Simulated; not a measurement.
# O4I2Bi2Ba2, PBE: a self-consistent calculation at fixed positions

Program: an electronic-structure code (development build), plane waves with its own PAW datasets. The cell is strained, with displaced atoms. It was generated, and needn't be a real material.

## Input

Lengths are in Å, energies in eV and positions fractional. Keys for the starting density, mixing and convergence are left out.

```yaml
crystal:
  lattice:
    - [6.211257, -0.000346, 0.013825]
    - [3.10603, -7.165627, 0.006468]
    - [-0.013304, -0.000369, -5.954862]
  atoms:
    - { symbol: O, position: [0.234971, 0.026706, 0.999702] }
    - { symbol: O, position: [0.749033, 0.983239, 0.468558] }
    - { symbol: O, position: [0.751781, 0.984555, 0.987941] }
    - { symbol: O, position: [0.254678, 0.014715, 0.49906] }
    - { symbol: I, position: [0.735034, 0.503904, 0.759823] }
    - { symbol: I, position: [0.274624, 0.46982, 0.261312] }
    - { symbol: Bi, position: [0.067264, 0.851475, 0.778127] }
    - { symbol: Bi, position: [0.937263, 0.138942, 0.251082] }
    - { symbol: Ba, position: [0.386131, 0.199598, 0.765071] }
    - { symbol: Ba, position: [0.596934, 0.805911, 0.260298] }
kpoints:
  mp_grid: { grid: [3, 3, 3], shift: [0.0, 0.5, 0.5] }
magnetization:
  spin_polarized: false
scf:
  occupations: { method: fermi_dirac }
  lower_state_search: "off"
hamiltonian:
  pseudopotentials: { kind: paw }
  xc: pbe
basis:
  ecutwfc: 420
```

## Result

- Free energy: -53994.5247 eV per cell, -5399.4525 eV per atom (its zero depends on the PAW datasets)
- Energy extrapolated to zero smearing: -53994.5247 eV per cell
- Valence electrons: 108
- k-points at the start of the run: 14
- Spin: not polarised

Electrons near each atom are the smooth valence density's integral over a sphere (radii in Å: O 0.95, I 1.40, Bi 1.40, Ba 1.40). The spheres may overlap, only waves up to 11 Å⁻¹ are summed, and the values aren't ionic charges.

| Atom | Electrons |
|---|---|
| O 1 | 5.60 |
| O 2 | 5.56 |
| O 3 | 5.59 |
| O 4 | 5.56 |
| I 5 | 15.11 |
| I 6 | 15.12 |
| Bi 7 | 12.54 |
| Bi 8 | 12.58 |
| Ba 9 | 7.45 |
| Ba 10 | 7.47 |

Long-wave Fourier components of the smooth valence density, as the integral over the cell of the density times exp(-iG·r), in electrons:

| h k l | d, Å | Re | Im |
|---|---|---|---|
| 0 1 0 | 7.165 | 13.9 | -2.49 |
| 0 0 1 | 5.955 | 2.17 | -0.94 |
| 1 1 0 | 5.699 | 7.47 | -0.08 |
| 1 0 0 | 5.699 | 7.60 | -0.74 |
| 0 1 1 | 4.580 | -7.08 | -1.30 |
| 0 1 -1 | 4.580 | 9.48 | 2.15 |
| 1 0 -1 | 4.126 | 12.1 | -0.36 |
| 1 1 -1 | 4.126 | -8.67 | -1.17 |
| 1 1 1 | 4.109 | 12.2 | 0.65 |
| 1 0 1 | 4.109 | -7.58 | 1.38 |
| 1 2 0 | 3.787 | 3.41 | 0.53 |
| 1 -1 0 | 3.786 | 16.2 | -0.45 |
| 0 2 0 | 3.583 | 30.3 | 3.17 |
| 1 -1 -1 | 3.199 | -43.3 | -0.55 |

This state isn't known to be the ground state.
